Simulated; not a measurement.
# Ge4Mg2La4, PBE: a self-consistent calculation at fixed positions

Program: an electronic-structure code (development build), plane waves with its own PAW datasets. The cell is a crystal's, with a point defect. It was generated, and needn't be a real material.

## Input

Lengths are in Å, energies in eV and positions fractional. Keys for the starting density, mixing and convergence are left out.

```yaml
crystal:
  lattice:
    - [7.515126, 0.003725, 0.163558]
    - [0.003725, 7.562404, 0.068622]
    - [0.096071, 0.040307, 4.530264]
  atoms:
    - { symbol: Ge, position: [0.150483, 0.640708, 0.480531] }
    - { symbol: Mg, position: [0.367657, 0.112171, 0.561484] }
    - { symbol: Ge, position: [0.887276, 0.375145, 0.478015] }
    - { symbol: Ge, position: [0.604009, 0.856706, 0.529657] }
    - { symbol: Ge, position: [0.974891, 0.019053, 0.483711] }
    - { symbol: Mg, position: [0.533332, 0.488051, 0.454823] }
    - { symbol: La, position: [0.172091, 0.308125, 0.99946] }
    - { symbol: La, position: [0.688382, 0.181609, 0.000338] }
    - { symbol: La, position: [0.82197, 0.674613, 0.983594] }
    - { symbol: La, position: [0.309431, 0.830425, 0.978504] }
kpoints:
  mp_grid: { grid: [3, 3, 4], shift: [0.5, 0.0, 0.5] }
magnetization:
  spin_polarized: false
scf:
  occupations: { method: fermi_dirac }
  lower_state_search: "off"
hamiltonian:
  pseudopotentials: { kind: paw }
  xc: pbe
basis:
  ecutwfc: 420
```

## Result

- Free energy: -46032.5064 eV per cell, -4603.2506 eV per atom (its zero depends on the PAW datasets)
- Energy extrapolated to zero smearing: -46032.3829 eV per cell
- Valence electrons: 120
- k-points at the start of the run: 18
- Spin: not polarised

Electrons near each atom are the smooth valence density's integral over a sphere (radii in Å: Ge 1.40, Mg 1.40, La 1.40). The spheres may overlap, only waves up to 11 Å⁻¹ are summed, and the values aren't ionic charges.

| Atom | Electrons |
|---|---|
| Ge 1 | 12.89 |
| Mg 2 | 9.20 |
| Ge 3 | 12.99 |
| Ge 4 | 12.98 |
| Ge 5 | 12.72 |
| Mg 6 | 8.92 |
| La 7 | 8.25 |
| La 8 | 8.24 |
| La 9 | 8.22 |
| La 10 | 8.29 |

Long-wave Fourier components of the smooth valence density, as its integral over the cell times exp(-iG·r), in electrons:

| h k l | d, Å | Re | Im |
|---|---|---|---|
| 0 1 0 | 7.561 | 2.16 | 2.13 |
| 1 0 0 | 7.510 | 6.22 | 3.06 |
| 1 1 0 | 5.330 | -2.66 | -6.63 |
| 1 -1 0 | 5.327 | -10.5 | 5.14 |
| 0 0 1 | 4.527 | -35.0 | 0.40 |
| 1 0 1 | 3.953 | -1.93 | -7.28 |
| 0 1 1 | 3.915 | -1.69 | 3.50 |
| 0 1 -1 | 3.853 | 0.73 | -9.86 |
| 1 0 -1 | 3.805 | -5.28 | 1.92 |
| 0 2 0 | 3.781 | 0.94 | 1.45 |
| 2 0 0 | 3.755 | 3.34 | -2.44 |
| 1 1 1 | 3.526 | -4.96 | -4.93 |
| 1 -1 1 | 3.480 | 1.81 | -7.01 |
| 1 -1 -1 | 3.420 | -0.74 | -5.32 |

This state isn't known to be the ground state.
